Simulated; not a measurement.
# Pb6I2Pt2, PBE: a self-consistent calculation at fixed positions

Program: an electronic-structure code (development build), plane waves with its own PAW datasets. The cell is a known structure type with other elements put in, then strained and with its atoms displaced. It was generated, and needn't be a real material.

## Input

Lengths are in Å, energies in eV and positions fractional. Keys for the starting density, mixing and convergence are left out.

```yaml
crystal:
  lattice:
    - [3.830257, 6.476471, 0.11039]
    - [-3.620246, 6.355221, -0.032641]
    - [0.127284, 0.039947, 6.68563]
  atoms:
    - { symbol: Pb, position: [0.154111, 0.164311, 0.258168] }
    - { symbol: Pb, position: [0.837062, 0.339871, 0.746423] }
    - { symbol: Pb, position: [0.685565, 0.158125, 0.251984] }
    - { symbol: Pb, position: [0.843019, 0.847774, 0.746915] }
    - { symbol: Pb, position: [0.156362, 0.676403, 0.252004] }
    - { symbol: Pb, position: [0.336983, 0.83285, 0.752091] }
    - { symbol: I, position: [0.678316, 0.667996, 0.242459] }
    - { symbol: I, position: [0.339472, 0.326426, 0.762629] }
    - { symbol: Pt, position: [0.997111, 0.995747, 0.003491] }
    - { symbol: Pt, position: [0.992836, 0.007882, 0.482562] }
kpoints:
  mp_grid: { grid: [3, 3, 3], shift: [0.5, 0.5, 0.5] }
magnetization:
  spin_polarized: false
scf:
  occupations: { method: gaussian, width: 0.1245 }
  lower_state_search: "off"
hamiltonian:
  pseudopotentials: { kind: paw }
  xc: pbe
basis:
  ecutwfc: 420
```

## Result

- Free energy: -111510.4455 eV per cell, -11151.0445 eV per atom (its zero depends on the PAW datasets)
- Energy extrapolated to zero smearing: -111510.4250 eV per cell
- Valence electrons: 154
- k-points at the start of the run: 14
- Spin: not polarised

Electrons near each atom are the smooth valence density's integral over a sphere (radii in Å: Pb 1.40, I 1.40, Pt 1.40). The spheres may overlap, only waves up to 11 Å⁻¹ are summed, and the values aren't ionic charges.

| Atom | Electrons |
|---|---|
| Pb 1 | 12.07 |
| Pb 2 | 11.97 |
| Pb 3 | 12.10 |
| Pb 4 | 12.05 |
| Pb 5 | 12.06 |
| Pb 6 | 11.94 |
| I 7 | 15.04 |
| I 8 | 15.03 |
| Pt 9 | 17.27 |
| Pt 10 | 17.35 |

Long-wave Fourier components of the smooth valence density, as its integral over the cell times exp(-iG·r), in electrons:

| h k l | d, Å | Re | Im |
|---|---|---|---|
| 0 0 1 | 6.682 | 0.75 | -2.17 |
| 1 0 0 | 6.530 | 32.9 | 2.99 |
| 1 1 0 | 6.413 | 30.2 | 0.70 |
| 0 1 0 | 6.349 | 31.3 | -0.18 |
| 1 0 1 | 4.764 | 5.74 | -5.83 |
| 0 1 -1 | 4.666 | -7.23 | 3.53 |
| 1 1 1 | 4.653 | -6.21 | -0.51 |
| 1 1 -1 | 4.601 | 4.77 | 3.06 |
| 1 0 -1 | 4.582 | -8.38 | 4.19 |
| 0 1 1 | 4.542 | 5.35 | -0.91 |
| 2 1 0 | 3.760 | 32.2 | 1.31 |
| 1 -1 0 | 3.722 | 31.7 | 0.69 |
| 1 2 0 | 3.657 | 31.7 | 2.10 |
| 0 0 2 | 3.341 | -47.3 | 3.56 |

This state isn't known to be the ground state.
